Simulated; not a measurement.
# BaSm2CoO5, a composed functional: a self-consistent calculation at fixed positions

Program: an electronic-structure code (development build), plane waves with its own PAW datasets. The cell is strained, with displaced atoms. It was generated, and needn't be a real material.

## Input

Lengths are in Å, energies in eV and positions fractional. Keys for the starting density, mixing and convergence are left out.

```yaml
crystal:
  lattice:
    - [-0.027622, 5.944471, 0.04032]
    - [3.869032, -0.017725, 0.012844]
    - [1.900865, 2.923404, -5.86942]
  atoms:
    - { symbol: Ba, position: [0.017282, 0.968203, 0.996151] }
    - { symbol: Sm, position: [0.710687, 0.233675, 0.579527] }
    - { symbol: Sm, position: [0.310654, 0.785612, 0.428304] }
    - { symbol: Co, position: [0.480438, 0.493506, 0.995169] }
    - { symbol: O, position: [0.504179, 0.977047, 0.979766] }
    - { symbol: O, position: [0.087932, 0.337918, 0.308786] }
    - { symbol: O, position: [0.57964, 0.332914, 0.2918] }
    - { symbol: O, position: [0.89226, 0.644045, 0.699139] }
    - { symbol: O, position: [0.384029, 0.703891, 0.709032] }
kpoints:
  mp_grid: { grid: [4, 5, 3], shift: [0.0, 0.0, 0.5] }
magnetization:
  spin_polarized: false
scf:
  occupations: { method: fermi_dirac }
  lower_state_search: "off"
hamiltonian:
  pseudopotentials: { kind: paw }
  xc: { exchange: { rpbe: 0.46, pbe: 0.54 }, correlation: pbe }
basis:
  ecutwfc: 420
```

## Result

- Free energy: -30422.5600 eV per cell, -3380.2844 eV per atom (its zero depends on the PAW datasets)
- Energy extrapolated to zero smearing: -30421.8144 eV per cell
- Valence electrons: 89
- k-points at the start of the run: 31
- Spin: not polarised

Electrons near each atom are the smooth valence density's integral over a sphere (radii in Å: Ba 1.40, Sm 1.40, Co 1.39, O 0.95). The spheres may overlap, only waves up to 11 Å⁻¹ are summed, and the values aren't ionic charges.

| Atom | Electrons |
|---|---|
| Ba 1 | 7.37 |
| Sm 2 | 13.84 |
| Sm 3 | 13.88 |
| Co 4 | 16.74 |
| O 5 | 5.69 |
| O 6 | 5.60 |
| O 7 | 5.61 |
| O 8 | 5.59 |
| O 9 | 5.67 |

Long-wave Fourier components of the smooth valence density, as its integral over the cell times exp(-iG·r), in electrons:

| h k l | d, Å | Re | Im |
|---|---|---|---|
| 0 0 1 | 5.896 | -1.85 | 2.04 |
| 1 0 0 | 5.337 | -21.7 | -2.39 |
| 1 0 1 | 5.279 | -18.5 | -2.45 |
| 0 1 0 | 3.683 | -10.5 | 1.01 |
| 0 1 1 | 3.669 | -11.7 | 1.64 |
| 1 0 -1 | 3.299 | -1.02 | -1.75 |
| 1 0 2 | 3.258 | -0.93 | -4.61 |
| 1 -1 0 | 3.256 | -8.46 | 0.30 |
| 1 1 1 | 3.229 | -3.76 | 4.59 |
| 2 0 1 | 2.972 | 18.7 | -2.51 |
| 0 0 2 | 2.948 | 15.3 | 1.95 |
| 1 -1 -1 | 2.853 | 24.6 | 2.92 |
| 1 -1 1 | 2.848 | 27.1 | -1.71 |
| 1 1 0 | 2.848 | 24.7 | -1.07 |

This state isn't known to be the ground state.
